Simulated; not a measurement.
# Sr4Sn, r2SCANh: a self-consistent calculation at fixed positions

Program: an electronic-structure code (development build), plane waves with its own PAW datasets. The system is an isolated atom, molecule or cluster in a periodic box.

## Input

Lengths are in Å, energies in eV and positions fractional. Keys for the starting density, mixing and convergence are left out.

```yaml
crystal:
  lattice:
    - [13.229479, 0.0, 0.0]
    - [0.0, 11.784635, 0.0]
    - [0.0, 0.0, 13.802996]
  atoms:
    - { symbol: Sr, position: [0.305278331, 0.470471871, 0.315189483], spin: 0.4 }
    - { symbol: Sr, position: [0.452436998, 0.648212815, 0.467010168], spin: 0.4 }
    - { symbol: Sr, position: [0.694721669, 0.549121772, 0.400318983], spin: 0.4 }
    - { symbol: Sn, position: [0.498521577, 0.351787185, 0.465658377], spin: 0.4 }
    - { symbol: Sr, position: [0.42183916, 0.495927929, 0.684810517], spin: 0.4 }
kpoints:
  mp_grid: { grid: [1, 1, 1], shift: [0, 0, 0] }
magnetization:
  spin_polarized: true
scf:
  occupations: { method: fermi_dirac, width: 0.0166 }
hamiltonian:
  pseudopotentials: { kind: paw }
  xc: r2scanh
basis:
  ecutwfc: 500
```

## Result

- Free energy: -20252.8617 eV per cell, -4050.5723 eV per atom (its zero depends on the PAW datasets)
- Valence electrons: 54
- k-points at the start of the run: 1
- Spin: collinear
- Total spin moment of the cell: about 2.0 μB

Electrons near each atom are the smooth valence density's integral over a sphere (radii in Å: Sr 1.40, Sn 1.40). The spheres may overlap, only waves up to 11 Å⁻¹ are summed, and the values aren't ionic charges. The spin moments are the program's own, from other spheres that don't overlap.

| Atom | Electrons | Spin moment, μB |
|---|---|---|
| Sr 1 | 7.92 | 0.09 |
| Sr 2 | 8.00 | 0.17 |
| Sr 3 | 7.92 | 0.09 |
| Sn 4 | 12.10 | 0.49 |
| Sr 5 | 7.92 | 0.09 |

Long-wave Fourier components of the smooth valence density, as its integral over the cell times exp(-iG·r), in electrons:

| h k l | d, Å | Re | Im |
|---|---|---|---|
| 0 0 1 | 13.803 | -38.0 | -10.4 |
| 1 0 0 | 13.229 | -37.5 | -7.24 |
| 0 1 0 | 11.785 | -40.5 | -2.64 |
| 1 0 1 | 9.551 | 28.9 | 3.10 |
| 1 0 -1 | 9.551 | 27.9 | -1.14 |
| 0 1 1 | 8.963 | 26.2 | 9.68 |
| 0 1 -1 | 8.963 | 27.2 | -5.38 |
| 1 1 0 | 8.800 | 24.4 | 9.78 |
| 1 -1 0 | 8.800 | 28.4 | 2.27 |
| 1 1 1 | 7.420 | -17.7 | -1.69 |
| 1 1 -1 | 7.420 | -18.1 | -5.71 |
| 1 -1 1 | 7.420 | -20.6 | 0.80 |
| 1 -1 -1 | 7.420 | -18.1 | 5.54 |
| 0 0 2 | 6.902 | 10.6 | 16.2 |

This state isn't known to be the ground state.
